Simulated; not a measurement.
# YbOs2Si2, PBE +U: a self-consistent calculation at fixed positions

Program: an electronic-structure code (development build), plane waves with its own PAW datasets. The cell matches entry 1538237 of the Crystallography Open Database, at 1.042 times its volume per atom.

## Input

Lengths are in Å, energies in eV and positions fractional. Keys for the starting density, mixing and convergence are left out.

```yaml
crystal:
  lattice:
    - [-2.08582743, 2.08582743, 4.87389136]
    - [2.08582743, -2.08582743, 4.87389136]
    - [2.08582743, 2.08582743, -4.87389136]
  atoms:
    - { symbol: Yb, position: [0.0, 0.0, 0.0] }
    - { symbol: Os, position: [0.75, 0.25, 0.5] }
    - { symbol: Os, position: [0.25, 0.75, 0.5] }
    - { symbol: Si, position: [0.375, 0.375, 0.0] }
    - { symbol: Si, position: [0.625, 0.625, 0.0] }
kpoints:
  mp_grid: { grid: [5, 5, 6], shift: [0.0, 0.0, 0.0] }
magnetization:
  spin_polarized: true
scf:
  occupations: { method: tetrahedron }
hamiltonian:
  pseudopotentials: { kind: paw }
  xc: pbe
  hubbard:
    projectors: all-electron-ortho-atomic
    sites:
      - { species: Os, l: d, u_eff: 3.85 }
      - { species: Yb, l: f, u_eff: 2.29 }
basis:
  ecutwfc: 420
```

## Result

- Free energy: -37830.7940 eV per cell, -7566.1588 eV per atom (its zero depends on the PAW datasets)
- Valence electrons: 64
- k-points at the start of the run: 48
- Spin: collinear, with every site's spin moment under 0.01 μB

Electrons near each atom are the smooth valence density's integral over a sphere (radii in Å: Yb 1.40, Os 1.40, Si 1.40). The spheres may overlap, only waves up to 11 Å⁻¹ are summed, and the values aren't ionic charges.

| Atom | Electrons |
|---|---|
| Yb 1 | 22.06 |
| Os 2 | 15.15 |
| Os 3 | 15.15 |
| Si 4 | 4.00 |
| Si 5 | 4.00 |

Long-wave Fourier components of the smooth valence density, as its integral over the cell times exp(-iG·r), in electrons:

| h k l | d, Å | Re | Im |
|---|---|---|---|
| 1 1 -1 | 4.874 | -5.46 | 0.00 |
| 0 1 0 | 3.835 | 16.0 | 0.00 |
| 0 1 -1 | 3.835 | 16.0 | 0.00 |
| 1 0 0 | 3.835 | 16.0 | 0.00 |
| 1 0 -1 | 3.835 | 16.0 | 0.00 |
| 0 0 1 | 2.950 | 0.38 | 0.00 |
| 1 -1 0 | 2.950 | 0.39 | 0.00 |
| 2 1 -2 | 2.563 | 15.7 | 0.00 |
| 1 2 -2 | 2.563 | 15.7 | 0.00 |
| 1 2 -1 | 2.563 | 15.7 | 0.00 |
| 2 1 -1 | 2.563 | 15.7 | 0.00 |
| 0 2 -1 | 2.524 | 29.5 | 0.00 |
| 1 1 0 | 2.524 | 29.5 | 0.00 |
| 1 1 -2 | 2.524 | 29.5 | 0.00 |

This state isn't known to be the ground state.
